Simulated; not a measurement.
# NaYSe2, r2SCAN: a self-consistent calculation at fixed positions

Program: an electronic-structure code (development build), plane waves with its own PAW datasets. The cell is a known structure type with other elements put in, at an estimated volume, with no exact symmetry. It was generated, and needn't be a real material.

## Input

Lengths are in Å, energies in eV and positions fractional. Keys for the starting density, mixing and convergence are left out.

```yaml
crystal:
  lattice:
    - [4.08398265, -0.00325892, -0.00193981]
    - [-2.04481386, 3.54714623, 0.00228752]
    - [-2.04614094, 1.1859814, 6.77455405]
  atoms:
    - { symbol: Na, position: [0.99407, 0.962685, 0.020104] }
    - { symbol: "Y", position: [0.54697, 0.440141, 0.506654] }
    - { symbol: Se, position: [0.189507, 0.727436, 0.724991] }
    - { symbol: Se, position: [0.794603, 0.232403, 0.297119] }
kpoints:
  mp_grid: { grid: [5, 5, 3], shift: [0.5, 0.5, 0.0] }
magnetization:
  spin_polarized: false
scf:
  occupations: { method: gaussian, width: 0.0472 }
  lower_state_search: "off"
hamiltonian:
  pseudopotentials: { kind: paw }
  xc: r2scan
basis:
  ecutwfc: 500
```

## Result

- Free energy: -16311.8170 eV per cell, -4077.9543 eV per atom (its zero depends on the PAW datasets)
- Energy extrapolated to zero smearing: -16311.8170 eV per cell
- Valence electrons: 52
- k-points at the start of the run: 38
- Spin: not polarised

Electrons near each atom are the smooth valence density's integral over a sphere (radii in Å: Na 1.40, Y 1.40, Se 1.40). The spheres may overlap, only waves up to 11 Å⁻¹ are summed, and the values aren't ionic charges.

| Atom | Electrons |
|---|---|
| Na 1 | 8.22 |
| Y 2 | 9.02 |
| Se 3 | 15.25 |
| Se 4 | 15.27 |

Long-wave Fourier components of the smooth valence density, as the integral over the cell of the density times exp(-iG·r), in electrons:

| h k l | d, Å | Re | Im |
|---|---|---|---|
| 0 0 1 | 6.773 | -7.56 | -0.18 |
| 0 1 0 | 3.492 | 0.78 | -0.67 |
| 1 -1 -1 | 3.490 | -0.01 | 3.12 |
| 1 0 0 | 3.484 | 9.01 | 2.44 |
| 0 0 2 | 3.387 | -8.36 | 0.70 |
| 0 1 1 | 3.348 | -10.4 | 1.39 |
| 1 -1 0 | 3.343 | -10.9 | -3.36 |
| 1 0 -1 | 3.341 | -10.7 | -3.15 |
| 1 -1 -2 | 2.907 | 32.0 | -1.08 |
| 0 1 -1 | 2.906 | 31.4 | 8.45 |
| 1 0 1 | 2.902 | 29.5 | -2.58 |
| 0 1 2 | 2.673 | 11.1 | -1.56 |
| 1 0 -2 | 2.668 | 4.07 | 3.27 |
| 1 -1 1 | 2.668 | 12.9 | -0.48 |

This state isn't known to be the ground state.
